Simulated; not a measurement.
# As4Rb4S2, PBE: a self-consistent calculation at fixed positions

Program: an electronic-structure code (development build), plane waves with its own PAW datasets. The cell is a known structure type with other elements put in, at an estimated volume. It was generated, and needn't be a real material.

## Input

Lengths are in Å, energies in eV and positions fractional. Keys for the starting density, mixing and convergence are left out.

```yaml
crystal:
  lattice:
    - [0.0, 0.0, 6.764834]
    - [7.413663, 0.0, 0.0]
    - [3.706831, 7.044769, -3.382417]
  atoms:
    - { symbol: As, position: [0.8948, 0.2984, 0.7896] }
    - { symbol: As, position: [0.1052, 0.7016, 0.2104] }
    - { symbol: As, position: [0.6052, 0.088, 0.2104] }
    - { symbol: As, position: [0.3948, 0.912, 0.7896] }
    - { symbol: Rb, position: [0.1451, 0.1845, 0.2902] }
    - { symbol: Rb, position: [0.8549, 0.8155, 0.7098] }
    - { symbol: Rb, position: [0.3549, 0.4747, 0.7098] }
    - { symbol: Rb, position: [0.6451, 0.5253, 0.2902] }
    - { symbol: S, position: [0.25, 0.0, 0.0] }
    - { symbol: S, position: [0.75, 0.0, 0.0] }
kpoints:
  mp_grid: { grid: [3, 3, 3], shift: [0.0, 0.0, 0.5] }
magnetization:
  spin_polarized: false
scf:
  occupations: { method: fermi_dirac, width: 0.0573 }
  lower_state_search: "off"
hamiltonian:
  pseudopotentials: { kind: paw }
  xc: pbe
basis:
  ecutwfc: 420
```

## Result

- Free energy: -34298.6115 eV per cell, -3429.8612 eV per atom (its zero depends on the PAW datasets)
- Energy extrapolated to zero smearing: -34298.6096 eV per cell
- Valence electrons: 108
- k-points at the start of the run: 8
- Spin: not polarised

Electrons near each atom are the smooth valence density's integral over a sphere (radii in Å: As 1.40, Rb 1.40, S 1.32). The spheres may overlap, only waves up to 11 Å⁻¹ are summed, and the values aren't ionic charges.

| Atom | Electrons |
|---|---|
| As 1 | 13.78 |
| As 2 | 13.78 |
| As 3 | 13.78 |
| As 4 | 13.78 |
| Rb 5 | 7.46 |
| Rb 6 | 7.46 |
| Rb 7 | 7.46 |
| Rb 8 | 7.46 |
| S 9 | 5.03 |
| S 10 | 5.03 |

Long-wave Fourier components of the smooth valence density, as its integral over the cell times exp(-iG·r), in electrons:

| h k l | d, Å | Re | Im |
|---|---|---|---|
| 0 0 1 | 7.045 | 16.5 | 0.00 |
| 0 1 0 | 6.561 | 16.5 | 0.00 |
| 0 1 1 | 6.561 | 16.5 | 0.00 |
| 1 -1 0 | 4.076 | -23.9 | 0.00 |
| 1 1 1 | 4.076 | 23.9 | 0.00 |
| 1 1 -1 | 4.076 | -23.9 | 0.00 |
| 1 -1 -2 | 4.076 | 23.9 | 0.00 |
| 0 1 2 | 3.967 | 9.96 | 0.00 |
| 0 1 -1 | 3.967 | 9.96 | 0.00 |
| 0 2 1 | 3.707 | -38.8 | 0.00 |
| 0 0 2 | 3.522 | -49.9 | 0.00 |
| 2 0 -1 | 3.382 | 56.5 | 0.00 |
| 0 2 0 | 3.280 | 0.11 | 0.00 |
| 0 2 2 | 3.280 | 0.11 | 0.00 |

This state isn't known to be the ground state.
